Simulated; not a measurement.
# Ba3OSb2In, r2SCAN: a self-consistent calculation at fixed positions

Program: an electronic-structure code (development build), plane waves with its own PAW datasets. The cell is a crystal's, with a point defect. It was generated, and needn't be a real material.

## Input

Lengths are in Å, energies in eV and positions fractional. Keys for the starting density, mixing and convergence are left out.

```yaml
crystal:
  lattice:
    - [0.065876, 5.155367, 0.025603]
    - [5.14406, 0.065876, -0.085896]
    - [2.755622, 2.565717, -8.919144]
  atoms:
    - { symbol: Ba, position: [0.326433, 0.33116, 0.344395] }
    - { symbol: Ba, position: [0.65948, 0.676178, 0.658815] }
    - { symbol: O, position: [0.493751, 0.502047, 0.003686] }
    - { symbol: Sb, position: [0.147167, 0.129399, 0.7252] }
    - { symbol: Sb, position: [0.850922, 0.861861, 0.276225] }
    - { symbol: Ba, position: [0.487638, 0.013902, 0.002055] }
    - { symbol: In, position: [0.00564, 0.498125, 0.994473] }
kpoints:
  mp_grid: { grid: [4, 4, 2], shift: [0.0, 0.5, 0.0] }
magnetization:
  spin_polarized: false
scf:
  occupations: { method: fermi_dirac, width: 0.1162 }
  lower_state_search: "off"
hamiltonian:
  pseudopotentials: { kind: paw }
  xc: r2scan
basis:
  ecutwfc: 500
```

## Result

- Free energy: -37079.1559 eV per cell, -5297.0223 eV per atom (its zero depends on the PAW datasets)
- Energy extrapolated to zero smearing: -37079.1101 eV per cell
- Valence electrons: 79
- k-points at the start of the run: 16
- Spin: not polarised

Electrons near each atom are the smooth valence density's integral over a sphere (radii in Å: Ba 1.40, O 0.95, Sb 1.40, In 1.40). The spheres may overlap, only waves up to 11 Å⁻¹ are summed, and the values aren't ionic charges.

| Atom | Electrons |
|---|---|
| Ba 1 | 7.33 |
| Ba 2 | 7.33 |
| O 3 | 5.57 |
| Sb 4 | 13.16 |
| Sb 5 | 13.16 |
| Ba 6 | 7.43 |
| In 7 | 11.26 |

Long-wave Fourier components of the smooth valence density, as its integral over the cell times exp(-iG·r), in electrons:

| h k l | d, Å | Re | Im |
|---|---|---|---|
| 0 0 1 | 8.885 | 12.6 | 0.27 |
| 0 1 1 | 4.983 | -0.17 | -0.37 |
| 1 0 0 | 4.964 | 6.61 | -1.27 |
| 1 0 1 | 4.936 | 9.71 | -0.68 |
| 0 1 0 | 4.894 | 0.89 | -0.02 |
| 0 0 2 | 4.442 | -5.62 | 0.57 |
| 0 1 2 | 3.949 | -18.2 | -1.81 |
| 1 0 -1 | 3.909 | -10.4 | -1.08 |
| 1 0 2 | 3.868 | -8.97 | 0.38 |
| 0 1 -1 | 3.819 | -17.6 | -0.92 |
| 1 1 1 | 3.688 | 21.8 | 0.72 |
| 1 -1 0 | 3.594 | 21.3 | 0.09 |
| 1 1 2 | 3.426 | -14.9 | -0.41 |
| 1 1 0 | 3.386 | -15.9 | 0.13 |

This state isn't known to be the ground state.
